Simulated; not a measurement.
# Hg6S3SeCl4, PBE: a self-consistent calculation at fixed positions

Program: an electronic-structure code (development build), plane waves with its own PAW datasets. The cell is a crystal's, with a point defect. It was generated, and needn't be a real material.

## Input

Lengths are in Å, energies in eV and positions fractional. Keys for the starting density, mixing and convergence are left out.

```yaml
crystal:
  lattice:
    - [-4.312847, 4.260617, 4.363283]
    - [4.296371, -4.272473, 4.358663]
    - [4.399052, 4.358678, -4.375139]
  atoms:
    - { symbol: Hg, position: [0.251246, 0.551741, 0.30786] }
    - { symbol: Hg, position: [0.741632, 0.951146, 0.190005] }
    - { symbol: Hg, position: [0.303647, 0.255699, 0.562941] }
    - { symbol: Hg, position: [0.194341, 0.747467, 0.939524] }
    - { symbol: Hg, position: [0.557005, 0.308618, 0.247492] }
    - { symbol: Hg, position: [0.947964, 0.19671, 0.7497] }
    - { symbol: S, position: [0.526953, 0.528895, 0.525726] }
    - { symbol: Se, position: [0.488553, 0.005492, 0.964644] }
    - { symbol: S, position: [0.967817, 0.499574, 0.993081] }
    - { symbol: S, position: [0.002229, 0.969124, 0.495043] }
    - { symbol: Cl, position: [0.02788, 0.024258, 0.034681] }
    - { symbol: Cl, position: [0.491145, 0.993863, 0.483529] }
    - { symbol: Cl, position: [0.459226, 0.4942, 0.991859] }
    - { symbol: Cl, position: [0.995391, 0.477148, 0.499658] }
kpoints:
  mp_grid: { grid: [3, 3, 3], shift: [0.5, 0.0, 0.5] }
magnetization:
  spin_polarized: false
scf:
  occupations: { method: fermi_dirac }
  lower_state_search: "off"
hamiltonian:
  pseudopotentials: { kind: paw }
  xc: pbe
basis:
  ecutwfc: 420
```

## Result

- Free energy: -95377.2457 eV per cell, -6812.6604 eV per atom (its zero depends on the PAW datasets)
- Energy extrapolated to zero smearing: -95377.2457 eV per cell
- Valence electrons: 182
- k-points at the start of the run: 14
- Spin: not polarised

Electrons near each atom are the smooth valence density's integral over a sphere (radii in Å: Hg 1.40, S 1.32, Se 1.40, Cl 1.28). The spheres may overlap, only waves up to 11 Å⁻¹ are summed, and the values aren't ionic charges.

| Atom | Electrons |
|---|---|
| Hg 1 | 18.74 |
| Hg 2 | 18.73 |
| Hg 3 | 18.72 |
| Hg 4 | 18.78 |
| Hg 5 | 18.79 |
| Hg 6 | 18.70 |
| S 7 | 5.59 |
| Se 8 | 15.55 |
| S 9 | 5.52 |
| S 10 | 5.50 |
| Cl 11 | 6.22 |
| Cl 12 | 6.22 |
| Cl 13 | 6.23 |
| Cl 14 | 6.22 |

Long-wave Fourier components of the smooth valence density, as its integral over the cell times exp(-iG·r), in electrons:

| h k l | d, Å | Re | Im |
|---|---|---|---|
| 0 0 1 | 6.182 | 9.61 | -17.1 |
| 1 0 -1 | 6.169 | -11.7 | -19.6 |
| 0 1 0 | 6.146 | 8.11 | -22.5 |
| 0 1 -1 | 6.138 | 10.6 | 17.9 |
| 1 0 0 | 6.122 | -10.0 | -23.3 |
| 1 -1 0 | 6.061 | -10.0 | 21.0 |
| 1 1 -1 | 4.361 | -28.5 | 4.27 |
| 1 -1 -1 | 4.347 | -29.4 | 0.32 |
| 1 -1 1 | 4.309 | -28.1 | -2.98 |
| 1 0 -2 | 3.576 | -26.0 | -30.5 |
| 1 1 -2 | 3.571 | -25.8 | -30.6 |
| 0 1 1 | 3.564 | 26.3 | 33.6 |
| 0 1 -2 | 3.559 | 27.4 | 33.0 |
| 1 1 0 | 3.556 | 8.37 | 33.1 |

This state isn't known to be the ground state.
